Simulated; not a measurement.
# Tl8Pb4Lu4S16, r2SCAN: a self-consistent calculation at fixed positions

Program: an electronic-structure code (development build), plane waves with its own PAW datasets. The cell is a slab in vacuum. It was generated, and needn't be a real material.

## Input

Lengths are in Å, energies in eV and positions fractional. Keys for the starting density, mixing and convergence are left out.

```yaml
crystal:
  lattice:
    - [9.088238, 0.0, 0.0]
    - [-3.134507, 9.305567, 0.0]
    - [0.0, 0.0, 27.49344872]
  atoms:
    - { symbol: Tl, position: [0.993311, 0.507909, 0.37575099] }
    - { symbol: Tl, position: [0.376792, 0.960182, 0.5637003] }
    - { symbol: Tl, position: [0.686809, 0.198988, 0.46421608] }
    - { symbol: Tl, position: [0.058778, 0.615519, 0.65682444] }
    - { symbol: Tl, position: [0.321832, 0.850048, 0.40606841] }
    - { symbol: Tl, position: [0.687236, 0.274799, 0.60938934] }
    - { symbol: Tl, position: [0.646026, 0.166284, 0.32702334] }
    - { symbol: Tl, position: [0.048191, 0.606947, 0.51607716] }
    - { symbol: Pb, position: [0.517914, 0.52824, 0.36607736] }
    - { symbol: Pb, position: [0.830591, 0.916971, 0.56134115] }
    - { symbol: Pb, position: [0.841565, 0.873427, 0.42332357] }
    - { symbol: Pb, position: [0.208796, 0.302917, 0.60969431] }
    - { symbol: Lu, position: [0.16691, 0.216929, 0.47228113] }
    - { symbol: Lu, position: [0.538434, 0.618257, 0.65061843] }
    - { symbol: Lu, position: [0.148442, 0.153058, 0.31885953] }
    - { symbol: Lu, position: [0.52456, 0.579908, 0.52182256] }
    - { symbol: S, position: [0.06717, 0.858194, 0.33164525] }
    - { symbol: S, position: [0.431308, 0.280265, 0.53177509] }
    - { symbol: S, position: [0.977545, 0.198477, 0.39358844] }
    - { symbol: S, position: [0.349255, 0.596667, 0.59084321] }
    - { symbol: S, position: [0.306489, 0.519488, 0.45077618] }
    - { symbol: S, position: [0.658963, 0.952414, 0.65037114] }
    - { symbol: S, position: [0.372135, 0.167824, 0.3884988] }
    - { symbol: S, position: [0.725011, 0.625309, 0.59398137] }
    - { symbol: S, position: [0.118262, 0.94003, 0.48796721] }
    - { symbol: S, position: [0.481705, 0.349765, 0.69083544] }
    - { symbol: S, position: [0.611873, 0.833646, 0.32425177] }
    - { symbol: S, position: [0.968254, 0.201897, 0.52709708] }
    - { symbol: S, position: [0.599561, 0.837195, 0.485533] }
    - { symbol: S, position: [0.185071, 0.387608, 0.30916456] }
    - { symbol: S, position: [0.736701, 0.55559, 0.45564618] }
    - { symbol: S, position: [0.117278, 0.949383, 0.63737288] }
kpoints:
  mp_grid: { grid: [2, 2, 1], shift: [0.5, 0.0, 0.0] }
magnetization:
  spin_polarized: false
scf:
  occupations: { method: fermi_dirac, width: 0.0363 }
  lower_state_search: "off"
hamiltonian:
  pseudopotentials: { kind: paw }
  xc: r2scan
efield:
  axis: 3
  dipole_correction: true
basis:
  ecutwfc: 500
```

## Result

- Free energy: -212839.6085 eV per cell, -6651.2378 eV per atom (its zero depends on the PAW datasets)
- Energy extrapolated to zero smearing: -212839.5572 eV per cell
- Valence electrons: 356
- k-points at the start of the run: 2
- Spin: not polarised

Electrons near each atom are the smooth valence density's integral over a sphere (radii in Å: Tl 1.40, Pb 1.40, Lu 1.40, S 1.32). The spheres may overlap, only waves up to 11 Å⁻¹ are summed, and the values aren't ionic charges.

| Atom | Electrons |
|---|---|
| Tl 1 | 11.12 |
| Tl 2 | 11.10 |
| Tl 3 | 11.13 |
| Tl 4 | 11.10 |
| Tl 5 | 11.09 |
| Tl 6 | 11.12 |
| Tl 7 | 11.12 |
| Tl 8 | 11.12 |
| Pb 9 | 11.72 |
| Pb 10 | 11.82 |
| Pb 11 | 11.78 |
| Pb 12 | 11.78 |
| Lu 13 | 22.93 |
| Lu 14 | 23.11 |
| Lu 15 | 22.99 |
| Lu 16 | 22.91 |
| S 17 | 5.08 |
| S 18 | 5.26 |
| S 19 | 5.27 |
| S 20 | 5.55 |
| S 21 | 5.24 |
| S 22 | 5.03 |
| S 23 | 5.21 |
| S 24 | 5.53 |
| S 25 | 5.22 |
| S 26 | 5.10 |
| S 27 | 5.00 |
| S 28 | 5.43 |
| S 29 | 5.28 |
| S 30 | 5.41 |
| S 31 | 5.21 |
| S 32 | 4.99 |

Long-wave Fourier components of the smooth valence density, as its integral over the cell times exp(-iG·r), in electrons:

| h k l | d, Å | Re | Im |
|---|---|---|---|
| 0 0 1 | 27.493 | -270 | -15.7 |
| 0 0 2 | 13.747 | 89.9 | 6.89 |
| 0 1 0 | 9.306 | -16.6 | -14.4 |
| 0 0 3 | 9.165 | 38.7 | 16.3 |
| 0 1 1 | 8.814 | -18.8 | -24.8 |
| 0 1 -1 | 8.814 | 44.9 | 36.7 |
| 1 0 0 | 8.613 | -18.8 | -21.2 |
| 1 0 1 | 8.219 | -2.42 | -16.6 |
| 1 0 -1 | 8.219 | 31.7 | 42.0 |
| 0 1 2 | 7.706 | 27.5 | 37.6 |
| 0 1 -2 | 7.706 | -35.3 | -24.4 |
| 1 -1 0 | 7.655 | 71.2 | 23.8 |
| 1 -1 1 | 7.375 | -52.3 | -20.7 |
| 1 -1 -1 | 7.375 | -53.7 | -17.8 |

This state isn't known to be the ground state.
